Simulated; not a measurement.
# Cu5Sr, a composed functional: a self-consistent calculation at fixed positions

Program: an electronic-structure code (development build), plane waves with its own PAW datasets. The cell is disordered. It was generated, and needn't be a real material.

## Input

Lengths are in Å, energies in eV and positions fractional. Keys for the starting density, mixing and convergence are left out.

```yaml
crystal:
  lattice:
    - [4.625614, 0.283044, -0.120506]
    - [0.253245, 4.386158, -0.136751]
    - [0.238254, -0.306204, 4.973713]
  atoms:
    - { symbol: Cu, position: [0.385072, 0.481499, 0.118949] }
    - { symbol: Cu, position: [0.544152, 0.922801, 0.934238] }
    - { symbol: Sr, position: [0.010483, 0.196869, 0.783564] }
    - { symbol: Cu, position: [0.615873, 0.090695, 0.39056] }
    - { symbol: Cu, position: [0.336663, 0.618846, 0.59185] }
    - { symbol: Cu, position: [0.879515, 0.568526, 0.361183] }
kpoints:
  mp_grid: { grid: [4, 4, 4], shift: [0.5, 0.5, 0.0] }
magnetization:
  spin_polarized: false
scf:
  occupations: { method: fermi_dirac }
  lower_state_search: "off"
hamiltonian:
  pseudopotentials: { kind: paw }
  xc: { exchange: b88, correlation: lda }
basis:
  ecutwfc: 420
```

## Result

- Free energy: -36928.1499 eV per cell, -6154.6916 eV per atom (its zero depends on the PAW datasets)
- Energy extrapolated to zero smearing: -36928.1165 eV per cell
- Valence electrons: 105
- k-points at the start of the run: 32
- Spin: not polarised

Electrons near each atom are the smooth valence density's integral over a sphere (radii in Å: Cu 1.40, Sr 1.40). The spheres may overlap, only waves up to 11 Å⁻¹ are summed, and the values aren't ionic charges.

| Atom | Electrons |
|---|---|
| Cu 1 | 18.68 |
| Cu 2 | 18.68 |
| Sr 3 | 8.24 |
| Cu 4 | 18.64 |
| Cu 5 | 18.69 |
| Cu 6 | 18.58 |

Long-wave Fourier components of the smooth valence density, as the integral over the cell of the density times exp(-iG·r), in electrons:

| h k l | d, Å | Re | Im |
|---|---|---|---|
| 0 0 1 | 4.967 | -8.85 | -12.3 |
| 1 0 0 | 4.601 | -31.0 | 1.35 |
| 0 1 0 | 4.346 | -12.9 | 8.82 |
| 0 1 -1 | 3.431 | 15.4 | -16.2 |
| 1 0 1 | 3.425 | 0.91 | -5.94 |
| 1 1 0 | 3.370 | -7.27 | 17.3 |
| 1 0 -1 | 3.328 | -25.9 | -8.67 |
| 0 1 1 | 3.130 | 4.41 | 11.2 |
| 1 -1 0 | 2.984 | -19.6 | 25.7 |
| 1 1 -1 | 2.856 | -20.9 | -16.1 |
| 1 1 1 | 2.725 | 9.85 | 2.45 |
| 1 -1 1 | 2.656 | -2.20 | 11.3 |
| 0 0 2 | 2.483 | 12.2 | 11.9 |
| 1 -1 -1 | 2.470 | 31.8 | 9.22 |

This state isn't known to be the ground state.
